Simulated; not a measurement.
# F2Sr2Se2Cu2, a composed functional: a self-consistent calculation at fixed positions

Program: an electronic-structure code (development build), plane waves with its own PAW datasets. The cell matches entry 1528748 of the Crystallography Open Database, at 0.986 times its volume per atom.

## Input

Lengths are in Å, energies in eV and positions fractional. Keys for the starting density, mixing and convergence are left out.

```yaml
crystal:
  lattice:
    - [4.0437446, 0.0, 0.0]
    - [0.0, 4.0437446, 0.0]
    - [0.0, 0.0, 8.80009592]
  atoms:
    - { symbol: F, position: [0.25, 0.75, 0.5] }
    - { symbol: F, position: [0.75, 0.25, 0.5] }
    - { symbol: Sr, position: [0.25, 0.25, 0.1601] }
    - { symbol: Sr, position: [0.75, 0.75, 0.8399] }
    - { symbol: Se, position: [0.25, 0.25, 0.6708] }
    - { symbol: Se, position: [0.75, 0.75, 0.3292] }
    - { symbol: Cu, position: [0.25, 0.75, 0.0] }
    - { symbol: Cu, position: [0.75, 0.25, 0.0] }
kpoints:
  mp_grid: { grid: [5, 5, 2], shift: [0.5, 0.5, 0.5] }
magnetization:
  spin_polarized: false
scf:
  occupations: { method: fermi_dirac }
  lower_state_search: "off"
hamiltonian:
  pseudopotentials: { kind: paw }
  xc: { exchange: slater, correlation: pbe }
basis:
  ecutwfc: 420
```

## Result

- Free energy: -32103.0683 eV per cell, -4012.8835 eV per atom (its zero depends on the PAW datasets)
- Energy extrapolated to zero smearing: -32102.9187 eV per cell
- Valence electrons: 104
- k-points at the start of the run: 6
- Spin: not polarised

Electrons near each atom are the smooth valence density's integral over a sphere (radii in Å: F 0.96, Sr 1.40, Se 1.40, Cu 1.40). The spheres may overlap, only waves up to 11 Å⁻¹ are summed, and the values aren't ionic charges.

| Atom | Electrons |
|---|---|
| F 1 | 6.51 |
| F 2 | 6.51 |
| Sr 3 | 8.44 |
| Sr 4 | 8.44 |
| Se 5 | 14.51 |
| Se 6 | 14.51 |
| Cu 7 | 18.67 |
| Cu 8 | 18.67 |

Long-wave Fourier components of the smooth valence density, as its integral over the cell times exp(-iG·r), in electrons:

| h k l | d, Å | Re | Im |
|---|---|---|---|
| 0 0 1 | 8.800 | 18.1 | 0.00 |
| 0 0 2 | 4.400 | 25.8 | 0.00 |
| 0 1 1 | 3.674 | 11.6 | 0.00 |
| 0 1 -1 | 3.674 | -11.6 | 0.00 |
| 1 0 1 | 3.674 | 11.6 | 0.00 |
| 1 0 -1 | 3.674 | -11.6 | 0.00 |
| 0 1 2 | 2.977 | -26.1 | 0.00 |
| 0 1 -2 | 2.977 | 26.1 | 0.00 |
| 1 0 2 | 2.977 | -26.1 | 0.00 |
| 1 0 -2 | 2.977 | 26.1 | 0.00 |
| 0 0 3 | 2.933 | 30.3 | 0.00 |
| 1 1 0 | 2.859 | 9.53 | 0.00 |
| 1 -1 0 | 2.859 | -9.53 | 0.00 |
| 1 1 1 | 2.719 | 22.6 | 0.00 |

This state isn't known to be the ground state.
